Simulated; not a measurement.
# GeCu2Se4Cd, PBE: a self-consistent calculation at fixed positions

Program: an electronic-structure code (development build), plane waves with its own PAW datasets. The cell is strained, with displaced atoms. It was generated, and needn't be a real material.

## Input

Lengths are in Å, energies in eV and positions fractional. Keys for the starting density, mixing and convergence are left out.

```yaml
crystal:
  lattice:
    - [0.053185, 5.69415, -0.004299]
    - [5.652573, 0.053185, 0.189435]
    - [2.670745, 2.8778, -5.418817]
  atoms:
    - { symbol: Ge, position: [0.523721, 0.497208, 0.009913] }
    - { symbol: Cu, position: [0.224289, 0.753711, 0.521001] }
    - { symbol: Cu, position: [0.745938, 0.236984, 0.518992] }
    - { symbol: Se, position: [0.398713, 0.399242, 0.744941] }
    - { symbol: Se, position: [0.57617, 0.134739, 0.262226] }
    - { symbol: Se, position: [0.866718, 0.851841, 0.731305] }
    - { symbol: Se, position: [0.131442, 0.59115, 0.287226] }
    - { symbol: Cd, position: [0.993983, 0.001063, 0.008417] }
kpoints:
  mp_grid: { grid: [4, 4, 3], shift: [0.5, 0.5, 0.0] }
magnetization:
  spin_polarized: false
scf:
  occupations: { method: fermi_dirac }
  lower_state_search: "off"
hamiltonian:
  pseudopotentials: { kind: paw }
  xc: pbe
basis:
  ecutwfc: 420
```

## Result

- Free energy: -47677.9216 eV per cell, -5959.7402 eV per atom (its zero depends on the PAW datasets)
- Energy extrapolated to zero smearing: -47677.9197 eV per cell
- Valence electrons: 136
- k-points at the start of the run: 24
- Spin: not polarised

Electrons near each atom are the smooth valence density's integral over a sphere (radii in Å: Ge 1.40, Cu 1.40, Se 1.40, Cd 1.40). The spheres may overlap, only waves up to 11 Å⁻¹ are summed, and the values aren't ionic charges.

| Atom | Electrons |
|---|---|
| Ge 1 | 13.23 |
| Cu 2 | 18.93 |
| Cu 3 | 18.61 |
| Se 4 | 15.15 |
| Se 5 | 15.26 |
| Se 6 | 15.38 |
| Se 7 | 15.14 |
| Cd 8 | 18.76 |

Long-wave Fourier components of the smooth valence density, as its integral over the cell times exp(-iG·r), in electrons:

| h k l | d, Å | Re | Im |
|---|---|---|---|
| 0 0 1 | 5.502 | -11.3 | 3.00 |
| 0 1 0 | 5.162 | 1.62 | -0.24 |
| 1 0 1 | 5.062 | -4.15 | 4.37 |
| 1 0 0 | 5.052 | 2.85 | 0.86 |
| 0 1 1 | 4.891 | -1.31 | -2.99 |
| 1 1 1 | 4.046 | -5.11 | -1.56 |
| 1 -1 0 | 3.970 | -4.48 | -5.70 |
| 1 1 0 | 3.333 | 51.0 | 48.1 |
| 1 -1 1 | 3.296 | 55.5 | 40.1 |
| 1 1 2 | 3.190 | 53.0 | -50.7 |
| 0 1 -1 | 3.173 | 8.71 | -1.34 |
| 1 -1 -1 | 3.148 | 54.5 | -37.6 |
| 1 0 2 | 3.087 | 15.0 | 2.97 |
| 1 0 -1 | 3.080 | 4.70 | 1.39 |

This state isn't known to be the ground state.
